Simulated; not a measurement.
# La2Tl6Co2F, a composed functional: a self-consistent calculation at fixed positions

Program: an electronic-structure code (development build), plane waves with its own PAW datasets. The cell is a crystal's, with a point defect. It was generated, and needn't be a real material.

## Input

Lengths are in Å, energies in eV and positions fractional. Keys for the starting density, mixing and convergence are left out.

```yaml
crystal:
  lattice:
    - [6.664662, 0.046155, -0.071255]
    - [3.272468, 5.771396, -0.076103]
    - [3.186388, 1.860636, 5.531522]
  atoms:
    - { symbol: La, position: [0.229388, 0.244364, 0.251281] }
    - { symbol: La, position: [0.742499, 0.743424, 0.761247] }
    - { symbol: Tl, position: [0.1782, 0.319635, 0.731371] }
    - { symbol: Tl, position: [0.763753, 0.176515, 0.290128] }
    - { symbol: Tl, position: [0.290007, 0.736197, 0.203429] }
    - { symbol: Tl, position: [0.770097, 0.695331, 0.281154] }
    - { symbol: Tl, position: [0.261666, 0.802546, 0.69466] }
    - { symbol: Tl, position: [0.688612, 0.256307, 0.832639] }
    - { symbol: Co, position: [0.00821, 0.017796, 0.971819] }
    - { symbol: Co, position: [0.51278, 0.497958, 0.504517] }
    - { symbol: F, position: [0.377968, 0.058725, 0.955104] }
kpoints:
  mp_grid: { grid: [4, 4, 3], shift: [0.0, 0.0, 0.5] }
magnetization:
  spin_polarized: false
scf:
  occupations: { method: fermi_dirac }
  lower_state_search: "off"
hamiltonian:
  pseudopotentials: { kind: paw }
  xc: { exchange: rpbe, correlation: lyp }
basis:
  ecutwfc: 420
```

## Result

- Free energy: -92237.5191 eV per cell, -8385.2290 eV per atom (its zero depends on the PAW datasets)
- Energy extrapolated to zero smearing: -92237.4136 eV per cell
- Valence electrons: 141
- k-points at the start of the run: 26
- Spin: not polarised

Electrons near each atom are the smooth valence density's integral over a sphere (radii in Å: La 1.40, Tl 1.40, Co 1.39, F 0.96). The spheres may overlap, only waves up to 11 Å⁻¹ are summed, and the values aren't ionic charges.

| Atom | Electrons |
|---|---|
| La 1 | 8.37 |
| La 2 | 8.37 |
| Tl 3 | 11.79 |
| Tl 4 | 11.64 |
| Tl 5 | 11.66 |
| Tl 6 | 11.68 |
| Tl 7 | 11.67 |
| Tl 8 | 11.72 |
| Co 9 | 17.67 |
| Co 10 | 17.46 |
| F 11 | 6.88 |

Long-wave Fourier components of the smooth valence density, as its integral over the cell times exp(-iG·r), in electrons:

| h k l | d, Å | Re | Im |
|---|---|---|---|
| 0 0 1 | 5.578 | 5.16 | 3.83 |
| 1 0 0 | 5.489 | -4.43 | -3.40 |
| 0 1 0 | 5.471 | 4.57 | -3.35 |
| 1 1 1 | 5.376 | 0.17 | -2.34 |
| 1 1 0 | 4.830 | 28.0 | -8.48 |
| 1 0 1 | 4.712 | 29.6 | -3.34 |
| 0 1 1 | 4.692 | 39.2 | -5.18 |
| 1 0 -1 | 3.418 | 12.7 | -4.26 |
| 0 1 -1 | 3.417 | 24.6 | -7.66 |
| 2 1 1 | 3.331 | 22.5 | -0.45 |
| 1 -1 0 | 3.327 | 17.1 | -1.15 |
| 1 1 2 | 3.322 | 19.6 | -2.16 |
| 1 2 1 | 3.316 | 17.5 | -4.65 |
| 1 1 -1 | 2.944 | -2.95 | -1.56 |

This state isn't known to be the ground state.
